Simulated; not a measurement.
# Sc2Ge2Rb2, a composed functional: a self-consistent calculation at fixed positions

Program: an electronic-structure code (development build), plane waves with its own PAW datasets. The cell is a known structure type with other elements put in, at an estimated volume. It was generated, and needn't be a real material.

## Input

Lengths are in Å, energies in eV and positions fractional. Keys for the starting density, mixing and convergence are left out.

```yaml
crystal:
  lattice:
    - [2.411296, 4.176486, 0.0]
    - [-2.411296, 4.176486, 0.0]
    - [0.0, 0.0, 7.663176]
  atoms:
    - { symbol: Sc, position: [0.0, 0.0, 0.0012] }
    - { symbol: Sc, position: [0.0, 0.0, 0.5012] }
    - { symbol: Ge, position: [0.3333, 0.3334, 0.298] }
    - { symbol: Ge, position: [0.6666, 0.6667, 0.798] }
    - { symbol: Rb, position: [0.3333, 0.3334, 0.7] }
    - { symbol: Rb, position: [0.6666, 0.6667, 0.2] }
kpoints:
  mp_grid: { grid: [3, 3, 1], shift: [0, 0, 0] }
magnetization:
  spin_polarized: false
scf:
  occupations: { method: gaussian, width: 0.0168 }
hamiltonian:
  pseudopotentials: { kind: paw }
  xc:
    exchange: pbe
    correlation: pbe
    exx: { coeff: 0.349, omega: 0.173 }
basis:
  ecutwfc: 420
```

## Result

The hybrid ran on the mesh above. Its free energy and density were then corrected to a 4×4×3 mesh, by adding the change that a PBE run showed between the two meshes.

- Free energy: -19401.9674 eV per cell, -3233.6612 eV per atom (its zero depends on the PAW datasets)
- Valence electrons: 68
- k-points at the start of the run: 4
- Spin: not polarised

Electrons near each atom are the smooth valence density's integral over a sphere (radii in Å: Sc 1.40, Ge 1.40, Rb 1.40). The spheres may overlap, only waves up to 11 Å⁻¹ are summed, and the values aren't ionic charges.

| Atom | Electrons |
|---|---|
| Sc 1 | 9.16 |
| Sc 2 | 9.16 |
| Ge 3 | 12.90 |
| Ge 4 | 12.90 |
| Rb 5 | 7.67 |
| Rb 6 | 7.67 |

Long-wave Fourier components of the smooth valence density, as its integral over the cell times exp(-iG·r), in electrons:

| h k l | d, Å | Re | Im |
|---|---|---|---|
| 0 1 0 | 4.176 | -1.73 | 0.01 |
| 1 0 0 | 4.176 | -1.73 | -0.01 |
| 1 1 0 | 4.176 | -1.72 | 0.00 |
| 0 0 2 | 3.832 | -12.3 | 6.23 |
| 0 1 1 | 3.667 | -9.41 | 8.33 |
| 0 1 -1 | 3.667 | 9.41 | 8.32 |
| 1 0 1 | 3.667 | -9.41 | 8.32 |
| 1 0 -1 | 3.667 | 9.41 | 8.33 |
| 1 1 1 | 3.667 | 9.41 | -8.32 |
| 1 1 -1 | 3.667 | -9.41 | -8.32 |
| 0 1 2 | 2.823 | 22.3 | -3.08 |
| 0 1 -2 | 2.823 | 22.3 | 3.07 |
| 1 0 2 | 2.823 | 22.3 | -3.07 |
| 1 0 -2 | 2.823 | 22.3 | 3.08 |

This state isn't known to be the ground state.
